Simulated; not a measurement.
# Pd7Ga4Sb3, PBE: a self-consistent calculation at fixed positions

Program: an electronic-structure code (development build), plane waves with its own PAW datasets. The cell is a known structure type with other elements put in, then strained and with its atoms displaced. It was generated, and needn't be a real material.

## Input

Lengths are in Å, energies in eV and positions fractional. Keys for the starting density, mixing and convergence are left out.

```yaml
crystal:
  lattice:
    - [5.868855, 3.427241, 1.749553]
    - [-6.109622, 3.831321, 1.774173]
    - [0.22956, -7.300657, 1.84193]
  atoms:
    - { symbol: Pd, position: [0.484117, 0.521629, 0.545854] }
    - { symbol: Ga, position: [0.440661, 0.672159, 0.873846] }
    - { symbol: Ga, position: [0.847706, 0.474212, 0.619761] }
    - { symbol: Ga, position: [0.675878, 0.939565, 0.489448] }
    - { symbol: Ga, position: [0.069124, 0.034897, 0.029812] }
    - { symbol: Pd, position: [0.858041, 0.572521, 0.057491] }
    - { symbol: Pd, position: [0.107813, 0.888282, 0.637161] }
    - { symbol: Pd, position: [0.626354, 0.057778, 0.898588] }
    - { symbol: Sb, position: [0.498149, 0.393697, 0.060227] }
    - { symbol: Sb, position: [0.131897, 0.532115, 0.38563] }
    - { symbol: Sb, position: [0.367017, 0.09642, 0.53684] }
    - { symbol: Pd, position: [0.099029, 0.360318, 0.968511] }
    - { symbol: Pd, position: [0.966293, 0.143788, 0.360764] }
    - { symbol: Pd, position: [0.414471, 0.016279, 0.129225] }
kpoints:
  mp_grid: { grid: [4, 4, 4], shift: [0.5, 0.0, 0.0] }
magnetization:
  spin_polarized: false
scf:
  occupations: { method: fermi_dirac }
  lower_state_search: "off"
hamiltonian:
  pseudopotentials: { kind: paw }
  xc: pbe
basis:
  ecutwfc: 420
```

## Result

- Free energy: -83396.7990 eV per cell, -5956.9142 eV per atom (its zero depends on the PAW datasets)
- Energy extrapolated to zero smearing: -83396.7070 eV per cell
- Valence electrons: 223
- k-points at the start of the run: 32
- Spin: not polarised

Electrons near each atom are the smooth valence density's integral over a sphere (radii in Å: Pd 1.40, Ga 1.40, Sb 1.40). The spheres may overlap, only waves up to 11 Å⁻¹ are summed, and the values aren't ionic charges.

| Atom | Electrons |
|---|---|
| Pd 1 | 17.62 |
| Ga 2 | 12.23 |
| Ga 3 | 12.00 |
| Ga 4 | 11.95 |
| Ga 5 | 12.20 |
| Pd 6 | 17.56 |
| Pd 7 | 17.60 |
| Pd 8 | 17.53 |
| Sb 9 | 13.45 |
| Sb 10 | 13.59 |
| Sb 11 | 13.29 |
| Pd 12 | 17.52 |
| Pd 13 | 17.39 |
| Pd 14 | 17.48 |

Long-wave Fourier components of the smooth valence density, as its integral over the cell times exp(-iG·r), in electrons:

| h k l | d, Å | Re | Im |
|---|---|---|---|
| 0 1 -1 | 6.404 | 12.1 | -9.94 |
| 1 0 -1 | 6.041 | -2.55 | 15.5 |
| 1 -1 0 | 5.980 | -4.74 | -0.72 |
| 0 0 1 | 4.844 | 7.57 | 2.95 |
| 0 1 0 | 4.798 | 5.61 | -14.0 |
| 1 0 0 | 4.727 | -0.97 | -9.13 |
| 1 -1 1 | 3.811 | -3.32 | -3.66 |
| 1 1 -1 | 3.796 | -19.6 | -19.2 |
| 1 -1 -1 | 3.719 | -11.2 | -1.58 |
| 1 1 -2 | 3.637 | 3.32 | 0.32 |
| 1 -2 1 | 3.597 | 5.31 | 5.04 |
| 2 -1 -1 | 3.403 | 2.38 | 2.44 |
| 0 1 -2 | 3.323 | -18.5 | -14.7 |
| 0 2 -1 | 3.279 | 7.57 | 3.90 |

This state isn't known to be the ground state.
